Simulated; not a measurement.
# SI2, r2SCAN: a self-consistent calculation at fixed positions

Program: an electronic-structure code (development build), plane waves with its own PAW datasets. The cell is a known structure type with other elements put in, at an estimated volume. It was generated, and needn't be a real material.

## Input

Lengths are in Å, energies in eV and positions fractional. Keys for the starting density, mixing and convergence are left out.

```yaml
crystal:
  lattice:
    - [2.042704, 3.538067, 0.0]
    - [-2.042704, 3.538067, 0.0]
    - [0.0, 0.0, 6.860597]
  atoms:
    - { symbol: S, position: [0.0, 0.0, 0.0] }
    - { symbol: I, position: [0.33333, 0.33334, 0.25] }
    - { symbol: I, position: [0.66667, 0.66666, 0.75] }
kpoints:
  mp_grid: { grid: [5, 5, 3], shift: [0.0, 0.0, 0.5] }
magnetization:
  spin_polarized: false
scf:
  occupations: { method: fermi_dirac }
  lower_state_search: "off"
hamiltonian:
  pseudopotentials: { kind: paw }
  xc: r2scan
basis:
  ecutwfc: 500
```

## Result

- Free energy: -15959.7672 eV per cell, -5319.9224 eV per atom (its zero depends on the PAW datasets)
- Energy extrapolated to zero smearing: -15959.6945 eV per cell
- Valence electrons: 40
- k-points at the start of the run: 12
- Spin: not polarised

Electrons near each atom are the smooth valence density's integral over a sphere (radii in Å: S 1.32, I 1.40). The spheres may overlap, only waves up to 11 Å⁻¹ are summed, and the values aren't ionic charges.

| Atom | Electrons |
|---|---|
| S 1 | 4.96 |
| I 2 | 14.94 |
| I 3 | 14.94 |

Long-wave Fourier components of the smooth valence density, as its integral over the cell times exp(-iG·r), in electrons:

| h k l | d, Å | Re | Im |
|---|---|---|---|
| 0 0 1 | 6.861 | 5.04 | 0.00 |
| 0 1 0 | 3.538 | -8.23 | 0.00 |
| 1 0 0 | 3.538 | -8.23 | 0.00 |
| 1 1 0 | 3.538 | -8.23 | 0.00 |
| 0 0 2 | 3.430 | -19.3 | 0.00 |
| 0 1 1 | 3.144 | -15.4 | 0.00 |
| 0 1 -1 | 3.144 | 20.8 | 0.00 |
| 1 0 1 | 3.144 | -15.4 | 0.00 |
| 1 0 -1 | 3.144 | 20.8 | 0.00 |
| 1 1 1 | 3.144 | 20.8 | 0.00 |
| 1 1 -1 | 3.144 | -15.4 | 0.00 |
| 0 1 2 | 2.463 | 9.92 | 0.00 |
| 0 1 -2 | 2.463 | 9.97 | 0.00 |
| 1 0 2 | 2.463 | 9.92 | 0.00 |

This state isn't known to be the ground state.
